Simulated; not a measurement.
# Ba3MgTa2O9, r2SCAN: a self-consistent calculation at fixed positions

Program: an electronic-structure code (development build), plane waves with its own PAW datasets. The cell is strained, with displaced atoms. It was generated, and needn't be a real material.

## Input

Lengths are in Å, energies in eV and positions fractional. Keys for the starting density, mixing and convergence are left out.

```yaml
crystal:
  lattice:
    - [5.724746, 0.000818, 0.000419]
    - [-2.861659, 4.956957, -0.000731]
    - [0.000515, -0.00074, 7.032251]
  atoms:
    - { symbol: Ba, position: [0.337396, 0.694027, 0.649567] }
    - { symbol: Ba, position: [0.63097, 0.313777, 0.315851] }
    - { symbol: Ba, position: [0.044909, 0.062663, 0.028984] }
    - { symbol: Mg, position: [0.029127, 0.014225, 0.496653] }
    - { symbol: Ta, position: [0.313166, 0.639755, 0.204114] }
    - { symbol: Ta, position: [0.674343, 0.327614, 0.836234] }
    - { symbol: O, position: [0.490809, 0.977225, 0.999857] }
    - { symbol: O, position: [0.032646, 0.522863, 0.9943] }
    - { symbol: O, position: [0.483343, 0.498976, 0.019863] }
    - { symbol: O, position: [0.16566, 0.300987, 0.321097] }
    - { symbol: O, position: [0.661687, 0.854304, 0.349086] }
    - { symbol: O, position: [0.208773, 0.865581, 0.339538] }
    - { symbol: O, position: [0.303237, 0.148819, 0.649696] }
    - { symbol: O, position: [0.822187, 0.656227, 0.683093] }
    - { symbol: O, position: [0.820092, 0.177692, 0.671663] }
kpoints:
  mp_grid: { grid: [4, 4, 3], shift: [0.0, 0.0, 0.5] }
magnetization:
  spin_polarized: false
scf:
  occupations: { method: fermi_dirac, width: 0.1278 }
  lower_state_search: "off"
hamiltonian:
  pseudopotentials: { kind: paw }
  xc: r2scan
basis:
  ecutwfc: 500
```

## Result

- Free energy: -44847.4126 eV per cell, -2989.8275 eV per atom (its zero depends on the PAW datasets)
- Energy extrapolated to zero smearing: -44847.4126 eV per cell
- Valence electrons: 120
- k-points at the start of the run: 26
- Spin: not polarised

Electrons near each atom are the smooth valence density's integral over a sphere (radii in Å: Ba 1.40, Mg 1.40, Ta 1.40, O 0.95). The spheres may overlap, only waves up to 11 Å⁻¹ are summed, and the values aren't ionic charges.

| Atom | Electrons |
|---|---|
| Ba 1 | 7.44 |
| Ba 2 | 7.48 |
| Ba 3 | 7.51 |
| Mg 4 | 10.54 |
| Ta 5 | 11.98 |
| Ta 6 | 11.60 |
| O 7 | 5.75 |
| O 8 | 5.78 |
| O 9 | 5.80 |
| O 10 | 5.90 |
| O 11 | 5.75 |
| O 12 | 5.85 |
| O 13 | 5.77 |
| O 14 | 5.72 |
| O 15 | 5.78 |

Long-wave Fourier components of the smooth valence density, as its integral over the cell times exp(-iG·r), in electrons:

| h k l | d, Å | Re | Im |
|---|---|---|---|
| 0 0 1 | 7.032 | -0.58 | -3.73 |
| 1 0 0 | 4.958 | -2.71 | -7.13 |
| 0 1 0 | 4.957 | 1.62 | -4.16 |
| 1 -1 0 | 4.957 | -2.10 | 0.71 |
| 1 0 1 | 4.052 | -25.2 | 3.74 |
| 1 0 -1 | 4.052 | 7.02 | -0.40 |
| 0 1 -1 | 4.052 | -24.1 | -1.65 |
| 1 -1 1 | 4.052 | 2.29 | -2.28 |
| 0 1 1 | 4.051 | -5.20 | -2.79 |
| 1 -1 -1 | 4.051 | -24.4 | 4.21 |
| 0 0 2 | 3.516 | -2.23 | -0.23 |
| 0 1 -2 | 2.868 | 5.04 | -1.68 |
| 1 -1 2 | 2.868 | 14.2 | -3.41 |
| 1 0 2 | 2.868 | 0.59 | -4.48 |

This state isn't known to be the ground state.
